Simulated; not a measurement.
# Sn4Cu4La2, PBE: a self-consistent calculation at fixed positions

Program: an electronic-structure code (development build), plane waves with its own PAW datasets. The cell is strained, with displaced atoms. It was generated, and needn't be a real material.

## Input

Lengths are in Å, energies in eV and positions fractional. Keys for the starting density, mixing and convergence are left out.

```yaml
crystal:
  lattice:
    - [4.425209, -0.022944, 0.026835]
    - [-0.022944, 4.498012, -0.075921]
    - [0.063174, -0.178731, 10.734149]
  atoms:
    - { symbol: Sn, position: [0.001139, 0.462377, 0.895479] }
    - { symbol: Sn, position: [0.504827, 0.984261, 0.112209] }
    - { symbol: Cu, position: [0.995047, 0.508239, 0.642746] }
    - { symbol: Cu, position: [0.540996, 0.987274, 0.383592] }
    - { symbol: La, position: [0.986352, 0.513211, 0.234682] }
    - { symbol: La, position: [0.487549, 0.00502, 0.77038] }
    - { symbol: Sn, position: [0.990954, 0.057694, 0.478674] }
    - { symbol: Sn, position: [0.472476, 0.56584, 0.498706] }
    - { symbol: Cu, position: [0.0002, 0.906605, 0.992412] }
    - { symbol: Cu, position: [0.394736, 0.5369, 0.018212] }
kpoints:
  mp_grid: { grid: [4, 4, 2], shift: [0.5, 0.5, 0.0] }
magnetization:
  spin_polarized: false
scf:
  occupations: { method: fermi_dirac }
  lower_state_search: "off"
hamiltonian:
  pseudopotentials: { kind: paw }
  xc: pbe
basis:
  ecutwfc: 420
```

## Result

- Free energy: -63099.1678 eV per cell, -6309.9168 eV per atom (its zero depends on the PAW datasets)
- Energy extrapolated to zero smearing: -63099.0871 eV per cell
- Valence electrons: 154
- k-points at the start of the run: 16
- Spin: not polarised

Electrons near each atom are the smooth valence density's integral over a sphere (radii in Å: Sn 1.40, Cu 1.40, La 1.40). The spheres may overlap, only waves up to 11 Å⁻¹ are summed, and the values aren't ionic charges.

| Atom | Electrons |
|---|---|
| Sn 1 | 12.68 |
| Sn 2 | 12.54 |
| Cu 3 | 18.51 |
| Cu 4 | 18.95 |
| La 5 | 8.21 |
| La 6 | 8.14 |
| Sn 7 | 12.48 |
| Sn 8 | 12.43 |
| Cu 9 | 18.96 |
| Cu 10 | 19.09 |

Long-wave Fourier components of the smooth valence density, as its integral over the cell times exp(-iG·r), in electrons:

| h k l | d, Å | Re | Im |
|---|---|---|---|
| 0 0 1 | 10.729 | 8.03 | -1.55 |
| 0 0 2 | 5.364 | 44.5 | 1.51 |
| 0 1 0 | 4.496 | -1.94 | 14.7 |
| 1 0 0 | 4.425 | 4.23 | -6.40 |
| 0 1 -1 | 4.197 | -6.83 | 32.7 |
| 1 0 1 | 4.108 | 7.71 | 13.1 |
| 0 1 1 | 4.098 | -1.60 | -13.3 |
| 1 0 -1 | 4.074 | 2.61 | -37.2 |
| 0 0 3 | 3.576 | 23.5 | -12.0 |
| 0 1 -2 | 3.504 | -1.10 | -9.94 |
| 1 0 2 | 3.433 | -6.16 | -17.8 |
| 1 0 -2 | 3.394 | 4.26 | -2.19 |
| 0 1 2 | 3.390 | 5.76 | 33.5 |
| 1 -1 0 | 3.170 | -17.5 | 17.3 |

This state isn't known to be the ground state.
